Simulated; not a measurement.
# Ga4Ni2Y2, LDA with spin-orbit coupling: a self-consistent calculation at fixed positions

Program: an electronic-structure code (development build), plane waves with its own PAW datasets. The cell is strained, with displaced atoms. It was generated, and needn't be a real material.

## Input

Lengths are in Å, energies in eV and positions fractional. Keys for the starting density, mixing and convergence are left out.

```yaml
crystal:
  lattice:
    - [4.023257, -0.014631, -0.006887]
    - [2.029425, -4.92755, 0.021639]
    - [0.011037, 0.033044, -6.466209]
  atoms:
    - { symbol: Ga, position: [0.333063, 0.297761, 0.932683] }
    - { symbol: Ga, position: [0.652456, 0.727703, 0.445101] }
    - { symbol: Ga, position: [0.652825, 0.721872, 0.039045] }
    - { symbol: Ga, position: [0.371247, 0.268677, 0.55643] }
    - { symbol: Ni, position: [0.795925, 0.404901, 0.761482] }
    - { symbol: Ni, position: [0.225154, 0.580517, 0.242191] }
    - { symbol: "Y", position: [0.061497, 0.834289, 0.750265] }
    - { symbol: "Y", position: [0.931466, 0.144237, 0.252975] }
kpoints:
  mp_grid: { grid: [5, 4, 3], shift: [0.0, 0.5, 0.0] }
magnetization:
  noncollinear: true
  spin_orbit: true
scf:
  occupations: { method: gaussian, width: 0.0116 }
hamiltonian:
  pseudopotentials: { kind: paw_fr }
  xc: lda
basis:
  ecutwfc: 420
```

## Result

- Free energy: -33873.5126 eV per cell, -4234.1891 eV per atom (its zero depends on the PAW datasets)
- Energy extrapolated to zero smearing: -33873.5125 eV per cell
- Valence electrons: 110
- k-points at the start of the run: 30
- Spin: spinor wavefunctions, with every site's spin moment under 0.01 μB

Electrons near each atom are the smooth valence density's integral over a sphere (radii in Å: Ga 1.40, Ni 1.38, Y 1.40). The spheres may overlap, only waves up to 11 Å⁻¹ are summed, and the values aren't ionic charges.

| Atom | Electrons |
|---|---|
| Ga 1 | 12.45 |
| Ga 2 | 12.36 |
| Ga 3 | 12.41 |
| Ga 4 | 12.39 |
| Ni 5 | 18.05 |
| Ni 6 | 17.93 |
| Y 7 | 9.09 |
| Y 8 | 9.03 |

Long-wave Fourier components of the smooth valence density, as its integral over the cell times exp(-iG·r), in electrons:

| h k l | d, Å | Re | Im |
|---|---|---|---|
| 0 0 1 | 6.466 | 1.93 | 2.09 |
| 0 1 0 | 4.920 | -26.5 | -0.34 |
| 0 1 -1 | 3.935 | -21.8 | 1.49 |
| 0 1 1 | 3.896 | 14.4 | -0.04 |
| 1 1 0 | 3.733 | -7.20 | 1.94 |
| 1 0 0 | 3.715 | -5.07 | 0.31 |
| 1 1 -1 | 3.234 | -11.2 | 0.69 |
| 0 0 2 | 3.233 | -10.4 | 3.40 |
| 1 1 1 | 3.232 | 11.7 | -3.09 |
| 1 0 1 | 3.231 | -10.7 | 0.32 |
| 1 0 -1 | 3.211 | 14.7 | -1.47 |
| 0 1 -2 | 2.715 | 11.0 | 4.34 |
| 0 1 2 | 2.689 | 12.9 | 1.08 |
| 1 2 0 | 2.551 | 8.64 | -2.25 |

This state isn't known to be the ground state.
